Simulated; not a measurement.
# Rb2H6B6, BLYP: a self-consistent calculation at fixed positions

Program: an electronic-structure code (development build), plane waves with its own PAW datasets. The cell is a slab in vacuum. It was generated, and needn't be a real material.

## Input

Lengths are in Å, energies in eV and positions fractional. Keys for the starting density, mixing and convergence are left out.

```yaml
crystal:
  lattice:
    - [6.788355, 0.0, 0.0]
    - [-0.017785, -9.591322, 0.0]
    - [0.0, 0.0, 14.372442]
  atoms:
    - { symbol: Rb, position: [0.558419, 0.32284, 0.026572] }
    - { symbol: Rb, position: [0.558346, 0.815607, 0.029663] }
    - { symbol: H, position: [0.060795, 0.296289, 0.033933] }
    - { symbol: H, position: [0.804137, 0.558014, 0.150458] }
    - { symbol: H, position: [0.056862, 0.818825, 0.032346] }
    - { symbol: H, position: [0.814866, 0.060458, 0.140527] }
    - { symbol: H, position: [0.313572, 0.062435, 0.14744] }
    - { symbol: H, position: [0.305732, 0.562172, 0.153616] }
    - { symbol: B, position: [0.049991, 0.184004, 0.021606] }
    - { symbol: B, position: [0.699647, 0.555863, 0.199178] }
    - { symbol: B, position: [0.059768, 0.932439, 0.026888] }
    - { symbol: B, position: [0.943412, 0.060435, 0.092288] }
    - { symbol: B, position: [0.179681, 0.060246, 0.092231] }
    - { symbol: B, position: [0.438229, 0.556237, 0.212429] }
kpoints:
  mp_grid: { grid: [3, 2, 1], shift: [0.0, 0.0, 0.0] }
magnetization:
  spin_polarized: false
scf:
  occupations: { method: methfessel_paxton, width: 0.2254 }
  lower_state_search: "off"
hamiltonian:
  pseudopotentials: { kind: paw }
  xc: blyp
basis:
  ecutwfc: 420
```

## Result

- Free energy: -7585.1848 eV per cell, -541.7989 eV per atom (its zero depends on the PAW datasets)
- Energy extrapolated to zero smearing: -7585.1606 eV per cell
- Valence electrons: 42
- k-points at the start of the run: 4
- Spin: not polarised

Electrons near each atom are the smooth valence density's integral over a sphere (radii in Å: Rb 1.40, H 0.66, B 1.15). The spheres may overlap, only waves up to 11 Å⁻¹ are summed, and the values aren't ionic charges.

| Atom | Electrons |
|---|---|
| Rb 1 | 7.42 |
| Rb 2 | 7.42 |
| H 3 | 0.86 |
| H 4 | 0.95 |
| H 5 | 0.86 |
| H 6 | 0.86 |
| H 7 | 0.78 |
| H 8 | 0.74 |
| B 9 | 3.08 |
| B 10 | 2.88 |
| B 11 | 3.10 |
| B 12 | 3.54 |
| B 13 | 3.36 |
| B 14 | 2.60 |

Long-wave Fourier components of the smooth valence density, as its integral over the cell times exp(-iG·r), in electrons:

| h k l | d, Å | Re | Im |
|---|---|---|---|
| 0 0 1 | 14.372 | 33.2 | -16.6 |
| 0 1 0 | 9.591 | 3.59 | -1.54 |
| 0 1 1 | 7.978 | 7.11 | -0.95 |
| 0 1 -1 | 7.978 | 5.70 | -4.19 |
| 0 0 2 | 7.186 | 17.4 | -19.0 |
| 1 0 0 | 6.788 | -6.58 | 2.80 |
| 1 0 1 | 6.138 | -3.32 | 4.49 |
| 1 0 -1 | 6.138 | -5.46 | -0.47 |
| 0 1 2 | 5.751 | 7.99 | -6.32 |
| 0 1 -2 | 5.751 | 9.67 | -0.59 |
| 1 -1 0 | 5.546 | 10.6 | -0.19 |
| 1 1 0 | 5.536 | 7.91 | -7.41 |
| 1 -1 1 | 5.174 | 7.19 | -5.69 |
| 1 -1 -1 | 5.174 | 7.44 | 5.40 |

This state isn't known to be the ground state.
